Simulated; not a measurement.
# HgBi2Ag4, PBE: a self-consistent calculation at fixed positions

Program: an electronic-structure code (development build), plane waves with its own PAW datasets. The cell is a known structure type with other elements put in, at an estimated volume. It was generated, and needn't be a real material.

## Input

Lengths are in Å, energies in eV and positions fractional. Keys for the starting density, mixing and convergence are left out.

```yaml
crystal:
  lattice:
    - [5.597341, 0.0, 0.0]
    - [0.0, 5.597341, 0.0]
    - [0.0, 0.0, 5.597341]
  atoms:
    - { symbol: Hg, position: [0.0, 0.0, 0.0] }
    - { symbol: Bi, position: [0.0, 0.5, 0.5] }
    - { symbol: Bi, position: [0.5, 0.0, 0.5] }
    - { symbol: Ag, position: [0.27, 0.27, 0.225] }
    - { symbol: Ag, position: [0.27, 0.73, 0.775] }
    - { symbol: Ag, position: [0.73, 0.73, 0.225] }
    - { symbol: Ag, position: [0.73, 0.27, 0.775] }
kpoints:
  mp_grid: { grid: [3, 3, 3], shift: [0.0, 0.0, 0.0] }
magnetization:
  spin_polarized: false
scf:
  occupations: { method: fermi_dirac }
  lower_state_search: "off"
hamiltonian:
  pseudopotentials: { kind: paw }
  xc: pbe
basis:
  ecutwfc: 420
```

## Result

- Free energy: -68962.1029 eV per cell, -9851.7290 eV per atom (its zero depends on the PAW datasets)
- Energy extrapolated to zero smearing: -68962.0380 eV per cell
- Valence electrons: 126
- k-points at the start of the run: 6
- Spin: not polarised

Electrons near each atom are the smooth valence density's integral over a sphere (radii in Å: Hg 1.40, Bi 1.40, Ag 1.40). The spheres may overlap, only waves up to 11 Å⁻¹ are summed, and the values aren't ionic charges.

| Atom | Electrons |
|---|---|
| Hg 1 | 18.91 |
| Bi 2 | 13.17 |
| Bi 3 | 13.17 |
| Ag 4 | 18.33 |
| Ag 5 | 18.33 |
| Ag 6 | 18.33 |
| Ag 7 | 18.33 |

Long-wave Fourier components of the smooth valence density, as its integral over the cell times exp(-iG·r), in electrons:

| h k l | d, Å | Re | Im |
|---|---|---|---|
| 0 0 1 | 5.597 | 3.29 | 0.00 |
| 0 1 0 | 5.597 | 8.90 | 0.00 |
| 1 0 0 | 5.597 | 8.90 | 0.00 |
| 0 1 1 | 3.958 | 13.9 | 0.00 |
| 0 1 -1 | 3.958 | 13.9 | 0.00 |
| 1 0 1 | 3.958 | 13.9 | 0.00 |
| 1 0 -1 | 3.958 | 13.9 | 0.00 |
| 1 1 0 | 3.958 | -4.23 | 0.00 |
| 1 -1 0 | 3.958 | -4.23 | 0.00 |
| 1 1 1 | 3.232 | 30.3 | 51.6 |
| 1 1 -1 | 3.232 | 30.3 | -51.6 |
| 1 -1 1 | 3.232 | 30.3 | -51.6 |
| 1 -1 -1 | 3.232 | 30.3 | 51.6 |
| 0 0 2 | 2.799 | -19.4 | 0.00 |

This state isn't known to be the ground state.
